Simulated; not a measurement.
# IrTl2, a composed functional: a self-consistent calculation at fixed positions

Program: an electronic-structure code (development build), plane waves with its own PAW datasets. The cell is a known structure type with other elements put in, then strained and with its atoms displaced. It was generated, and needn't be a real material.

## Input

Lengths are in Å, energies in eV and positions fractional. Keys for the starting density, mixing and convergence are left out.

```yaml
crystal:
  lattice:
    - [4.76768, -0.086701, 0.014583]
    - [-0.086701, 4.760382, -0.021776]
    - [0.009607, -0.014345, 3.134794]
  atoms:
    - { symbol: Ir, position: [0.005581, 0.980396, 0.995002] }
    - { symbol: Tl, position: [0.002679, 0.500631, 0.509911] }
    - { symbol: Tl, position: [0.496627, 0.987872, 0.525704] }
kpoints:
  mp_grid: { grid: [4, 4, 6], shift: [0.5, 0.5, 0.0] }
magnetization:
  spin_polarized: false
scf:
  occupations: { method: fermi_dirac }
  lower_state_search: "off"
hamiltonian:
  pseudopotentials: { kind: paw }
  xc: { exchange: r2scan, correlation: pbe }
basis:
  ecutwfc: 500
```

## Result

- Free energy: -34859.2678 eV per cell, -11619.7559 eV per atom (its zero depends on the PAW datasets)
- Energy extrapolated to zero smearing: -34859.2362 eV per cell
- Valence electrons: 43
- k-points at the start of the run: 48
- Spin: not polarised

Electrons near each atom are the smooth valence density's integral over a sphere (radii in Å: Ir 1.40, Tl 1.40). The spheres may overlap, only waves up to 11 Å⁻¹ are summed, and the values aren't ionic charges.

| Atom | Electrons |
|---|---|
| Ir 1 | 15.93 |
| Tl 2 | 11.37 |
| Tl 3 | 11.36 |

Long-wave Fourier components of the smooth valence density, as its integral over the cell times exp(-iG·r), in electrons:

| h k l | d, Å | Re | Im |
|---|---|---|---|
| 1 0 0 | 4.765 | 13.7 | -0.85 |
| 0 1 0 | 4.758 | 13.6 | 2.47 |
| 1 -1 0 | 3.430 | -4.68 | -1.24 |
| 1 1 0 | 3.307 | -4.41 | 0.38 |
| 0 0 1 | 3.135 | -3.74 | 1.95 |
| 0 1 -1 | 2.628 | 8.72 | -0.25 |
| 1 0 1 | 2.626 | 8.55 | -0.39 |
| 1 0 -1 | 2.612 | 8.42 | 0.21 |
| 0 1 1 | 2.607 | 8.41 | 1.46 |
| 2 0 0 | 2.383 | 17.8 | -0.49 |
| 0 2 0 | 2.379 | 17.5 | 2.59 |
| 1 -1 1 | 2.326 | 17.1 | -2.38 |
| 1 -1 -1 | 2.302 | 16.9 | -0.62 |
| 1 1 -1 | 2.278 | 16.6 | 1.84 |

This state isn't known to be the ground state.
